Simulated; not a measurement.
# Y2Cu3Br2O4, r2SCAN: a self-consistent calculation at fixed positions

Program: an electronic-structure code (development build), plane waves with its own PAW datasets. The cell is a known structure type with other elements put in, at an estimated volume. It was generated, and needn't be a real material.

## Input

Lengths are in Å, energies in eV and positions fractional. Keys for the starting density, mixing and convergence are left out.

```yaml
crystal:
  lattice:
    - [0.0, 5.366301, 0.0]
    - [5.366301, 0.0, 0.0]
    - [2.68315, 2.68315, -7.051261]
  atoms:
    - { symbol: "Y", position: [0.365, 0.365, 0.27] }
    - { symbol: "Y", position: [0.635, 0.635, 0.73] }
    - { symbol: Cu, position: [0.5, 0.0, 0.0] }
    - { symbol: Cu, position: [0.0, 0.5, 0.0] }
    - { symbol: Cu, position: [0.0, 0.0, 0.0] }
    - { symbol: Br, position: [0.75, 0.25, 0.5] }
    - { symbol: Br, position: [0.25, 0.75, 0.5] }
    - { symbol: O, position: [0.25, 0.25, 0.0] }
    - { symbol: O, position: [0.25, 0.75, 0.0] }
    - { symbol: O, position: [0.75, 0.75, 0.0] }
    - { symbol: O, position: [0.75, 0.25, 0.0] }
kpoints:
  mp_grid: { grid: [4, 4, 3], shift: [0.0, 0.0, 0.5] }
magnetization:
  spin_polarized: false
scf:
  occupations: { method: fermi_dirac, width: 0.0198 }
  lower_state_search: "off"
hamiltonian:
  pseudopotentials: { kind: paw }
  xc: r2scan
basis:
  ecutwfc: 500
```

## Result

- Free energy: -35477.6058 eV per cell, -3225.2369 eV per atom (its zero depends on the PAW datasets)
- Energy extrapolated to zero smearing: -35477.6010 eV per cell
- Valence electrons: 117
- k-points at the start of the run: 17
- Spin: not polarised

Electrons near each atom are the smooth valence density's integral over a sphere (radii in Å: Y 1.40, Cu 1.40, Br 1.40, O 0.95). The spheres may overlap, only waves up to 11 Å⁻¹ are summed, and the values aren't ionic charges.

| Atom | Electrons |
|---|---|
| Y 1 | 8.58 |
| Y 2 | 8.58 |
| Cu 3 | 19.55 |
| Cu 4 | 19.55 |
| Cu 5 | 19.51 |
| Br 6 | 6.08 |
| Br 7 | 6.08 |
| O 8 | 5.73 |
| O 9 | 5.73 |
| O 10 | 5.73 |
| O 11 | 5.73 |

Long-wave Fourier components of the smooth valence density, as its integral over the cell times exp(-iG·r), in electrons:

| h k l | d, Å | Re | Im |
|---|---|---|---|
| 0 0 1 | 7.051 | 62.9 | 0.00 |
| 0 1 1 | 5.016 | 6.63 | 0.00 |
| 1 0 1 | 5.016 | 6.63 | 0.00 |
| 0 1 0 | 5.016 | 6.63 | 0.00 |
| 1 0 0 | 5.016 | 6.63 | 0.00 |
| 1 1 1 | 3.795 | -11.0 | 0.00 |
| 1 -1 0 | 3.795 | -11.0 | 0.00 |
| 0 1 2 | 3.536 | 25.4 | 0.00 |
| 1 0 2 | 3.536 | 25.4 | 0.00 |
| 0 1 -1 | 3.536 | 25.4 | 0.00 |
| 1 0 -1 | 3.536 | 25.4 | 0.00 |
| 0 0 2 | 3.526 | 61.7 | 0.00 |
| 1 1 2 | 3.341 | -9.68 | 0.00 |
| 1 1 0 | 3.341 | -9.68 | 0.00 |

This state isn't known to be the ground state.
